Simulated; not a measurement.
# TeCa2Cl6, a composed functional: a self-consistent calculation at fixed positions

Program: an electronic-structure code (development build), plane waves with its own PAW datasets. The cell is a known structure type with other elements put in, then strained and with its atoms displaced. It was generated, and needn't be a real material.

## Input

Lengths are in Å, energies in eV and positions fractional. Keys for the starting density, mixing and convergence are left out.

```yaml
crystal:
  lattice:
    - [-0.01006, 6.880891, -0.0044]
    - [6.85692, -0.01006, 0.008342]
    - [3.417532, 3.438527, -4.86803]
  atoms:
    - { symbol: Te, position: [0.040807, 0.977074, 0.96343] }
    - { symbol: Ca, position: [0.230596, 0.724874, 0.560205] }
    - { symbol: Ca, position: [0.757854, 0.221432, 0.531346] }
    - { symbol: Cl, position: [0.292204, 0.22415, 0.472882] }
    - { symbol: Cl, position: [0.70824, 0.712042, 0.539901] }
    - { symbol: Cl, position: [0.240558, 0.235334, 0.004034] }
    - { symbol: Cl, position: [0.222481, 0.764445, 0.020781] }
    - { symbol: Cl, position: [0.711788, 0.730728, 0.033971] }
    - { symbol: Cl, position: [0.766417, 0.258001, 0.980082] }
kpoints:
  mp_grid: { grid: [3, 3, 4], shift: [0.0, 0.0, 0.5] }
magnetization:
  spin_polarized: false
scf:
  occupations: { method: fermi_dirac }
  lower_state_search: "off"
hamiltonian:
  pseudopotentials: { kind: paw }
  xc: { exchange: { slater: 0.25, b88: 0.75 }, correlation: pbe }
basis:
  ecutwfc: 420
```

## Result

- Free energy: -16969.5468 eV per cell, -1885.5052 eV per atom (its zero depends on the PAW datasets)
- Energy extrapolated to zero smearing: -16969.4538 eV per cell
- Valence electrons: 78
- k-points at the start of the run: 18
- Spin: not polarised

Electrons near each atom are the smooth valence density's integral over a sphere (radii in Å: Te 1.40, Ca 1.40, Cl 1.28). The spheres may overlap, only waves up to 11 Å⁻¹ are summed, and the values aren't ionic charges.

| Atom | Electrons |
|---|---|
| Te 1 | 14.79 |
| Ca 2 | 8.21 |
| Ca 3 | 8.19 |
| Cl 4 | 6.26 |
| Cl 5 | 6.17 |
| Cl 6 | 6.24 |
| Cl 7 | 6.67 |
| Cl 8 | 6.21 |
| Cl 9 | 6.20 |

Long-wave Fourier components of the smooth valence density, as its integral over the cell times exp(-iG·r), in electrons:

| h k l | d, Å | Re | Im |
|---|---|---|---|
| 1 0 1 | 5.623 | 14.1 | -0.23 |
| 1 0 0 | 5.617 | 11.7 | -3.14 |
| 0 1 0 | 5.613 | 12.9 | 1.77 |
| 0 1 1 | 5.600 | 11.4 | 4.32 |
| 0 0 1 | 4.870 | 8.99 | 6.23 |
| 1 -1 0 | 4.864 | 7.67 | -5.67 |
| 1 1 1 | 4.850 | 8.55 | 2.57 |
| 1 -1 1 | 3.446 | 13.4 | -6.30 |
| 2 0 1 | 3.440 | 13.5 | -7.85 |
| 1 1 0 | 3.438 | 14.7 | -2.68 |
| 1 -1 -1 | 3.437 | 12.9 | -2.51 |
| 1 1 2 | 3.435 | 12.7 | -2.36 |
| 0 2 1 | 3.428 | 12.5 | 9.04 |
| 1 0 2 | 2.938 | 8.91 | 2.28 |

This state isn't known to be the ground state.
